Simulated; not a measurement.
# KGdS2, PBEsol: a self-consistent calculation at fixed positions

Program: an electronic-structure code (development build), plane waves with its own PAW datasets. The cell is strained, with displaced atoms. It was generated, and needn't be a real material.

## Input

Lengths are in Å, energies in eV and positions fractional. Keys for the starting density, mixing and convergence are left out.

```yaml
crystal:
  lattice:
    - [2.071142, 3.577707, 0.019631]
    - [-2.04727, 3.563925, 0.000281]
    - [0.026715, -2.359944, 7.364963]
  atoms:
    - { symbol: K, position: [0.007674, 0.998004, 0.010183] }
    - { symbol: Gd, position: [0.477365, 0.512755, 0.486779] }
    - { symbol: S, position: [0.260444, 0.224495, 0.724515] }
    - { symbol: S, position: [0.774884, 0.728006, 0.270917] }
kpoints:
  mp_grid: { grid: [5, 5, 3], shift: [0.5, 0.5, 0.0] }
magnetization:
  spin_polarized: false
scf:
  occupations: { method: fermi_dirac }
  lower_state_search: "off"
hamiltonian:
  pseudopotentials: { kind: paw }
  xc: pbesol
basis:
  ecutwfc: 420
```

## Result

- Free energy: -12513.6114 eV per cell, -3128.4028 eV per atom (its zero depends on the PAW datasets)
- Energy extrapolated to zero smearing: -12513.1760 eV per cell
- Valence electrons: 39
- k-points at the start of the run: 38
- Spin: not polarised

Electrons near each atom are the smooth valence density's integral over a sphere (radii in Å: K 1.40, Gd 1.40, S 1.32). The spheres may overlap, only waves up to 11 Å⁻¹ are summed, and the values aren't ionic charges.

| Atom | Electrons |
|---|---|
| K 1 | 7.88 |
| Gd 2 | 15.70 |
| S 3 | 5.23 |
| S 4 | 5.31 |

Long-wave Fourier components of the smooth valence density, as its integral over the cell times exp(-iG·r), in electrons:

| h k l | d, Å | Re | Im |
|---|---|---|---|
| 0 0 1 | 7.371 | -9.62 | -1.83 |
| 0 0 2 | 3.686 | 11.0 | 1.07 |
| 1 0 0 | 3.538 | -5.63 | -1.98 |
| 1 1 -1 | 3.522 | -5.42 | 0.41 |
| 0 1 0 | 3.509 | -5.92 | 1.06 |
| 1 1 0 | 3.403 | 10.7 | 0.27 |
| 1 0 -1 | 3.393 | 10.7 | 1.59 |
| 0 1 -1 | 3.392 | 10.6 | -2.32 |
| 1 0 1 | 3.019 | 20.6 | 1.27 |
| 1 1 -2 | 2.992 | 20.6 | -0.57 |
| 0 1 1 | 2.984 | 20.6 | 0.64 |
| 1 1 1 | 2.786 | -4.09 | -1.83 |
| 0 1 -2 | 2.779 | -3.58 | 3.22 |
| 1 0 -2 | 2.767 | -3.99 | 0.41 |

This state isn't known to be the ground state.
